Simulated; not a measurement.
# Na4C2O6, PBE: a self-consistent calculation at fixed positions

Program: an electronic-structure code (development build), plane waves with its own PAW datasets. The cell is strained, with displaced atoms. It was generated, and needn't be a real material.

## Input

Lengths are in Å, energies in eV and positions fractional. Keys for the starting density, mixing and convergence are left out.

```yaml
crystal:
  lattice:
    - [4.390627, 2.639342, 0.006412]
    - [4.389062, -2.636682, 0.01551]
    - [1.202475, 0.010562, -5.865221]
  atoms:
    - { symbol: Na, position: [0.001525, 0.00241, 0.012473] }
    - { symbol: Na, position: [0.976467, 0.991618, 0.491764] }
    - { symbol: Na, position: [0.699097, 0.614233, 0.266297] }
    - { symbol: Na, position: [0.286642, 0.334999, 0.754367] }
    - { symbol: C, position: [0.610462, 0.673408, 0.755023] }
    - { symbol: C, position: [0.315662, 0.355152, 0.27649] }
    - { symbol: O, position: [0.333014, 0.817279, 0.6934] }
    - { symbol: O, position: [0.188813, 0.594749, 0.283602] }
    - { symbol: O, position: [0.604559, 0.175077, 0.303402] }
    - { symbol: O, position: [0.836536, 0.378681, 0.720705] }
    - { symbol: O, position: [0.804632, 0.754706, 0.833773] }
    - { symbol: O, position: [0.218216, 0.21466, 0.155982] }
kpoints:
  mp_grid: { grid: [4, 4, 3], shift: [0.5, 0.5, 0.0] }
magnetization:
  spin_polarized: false
scf:
  occupations: { method: fermi_dirac }
  lower_state_search: "off"
hamiltonian:
  pseudopotentials: { kind: paw }
  xc: pbe
basis:
  ecutwfc: 420
```

## Result

- Free energy: -9853.7925 eV per cell, -821.1494 eV per atom (its zero depends on the PAW datasets)
- Energy extrapolated to zero smearing: -9853.7925 eV per cell
- Valence electrons: 80
- k-points at the start of the run: 24
- Spin: not polarised

Electrons near each atom are the smooth valence density's integral over a sphere (radii in Å: Na 1.40, C 1.06, O 0.95). The spheres may overlap, only waves up to 11 Å⁻¹ are summed, and the values aren't ionic charges.

| Atom | Electrons |
|---|---|
| Na 1 | 8.51 |
| Na 2 | 8.64 |
| Na 3 | 8.27 |
| Na 4 | 8.36 |
| C 5 | 4.89 |
| C 6 | 6.42 |
| O 7 | 5.85 |
| O 8 | 6.31 |
| O 9 | 5.90 |
| O 10 | 5.79 |
| O 11 | 5.77 |
| O 12 | 5.86 |

Long-wave Fourier components of the smooth valence density, as its integral over the cell times exp(-iG·r), in electrons:

| h k l | d, Å | Re | Im |
|---|---|---|---|
| 0 0 1 | 5.868 | -1.05 | -0.79 |
| 0 1 0 | 4.498 | 0.40 | -1.68 |
| 1 0 0 | 4.498 | 8.54 | -1.72 |
| 1 1 0 | 4.303 | 1.17 | 0.01 |
| 1 1 1 | 3.853 | 1.47 | -2.84 |
| 1 0 1 | 3.769 | 3.12 | 0.27 |
| 0 1 1 | 3.757 | -2.56 | -0.50 |
| 0 1 -1 | 3.408 | 4.98 | -1.59 |
| 1 0 -1 | 3.399 | 2.75 | -2.84 |
| 1 1 -1 | 3.182 | -12.7 | -0.66 |
| 0 0 2 | 2.934 | -22.8 | 1.97 |
| 1 1 2 | 2.685 | 9.41 | -0.30 |
| 1 -1 0 | 2.638 | 19.7 | -1.02 |
| 1 0 2 | 2.587 | 8.70 | 0.60 |

This state isn't known to be the ground state.
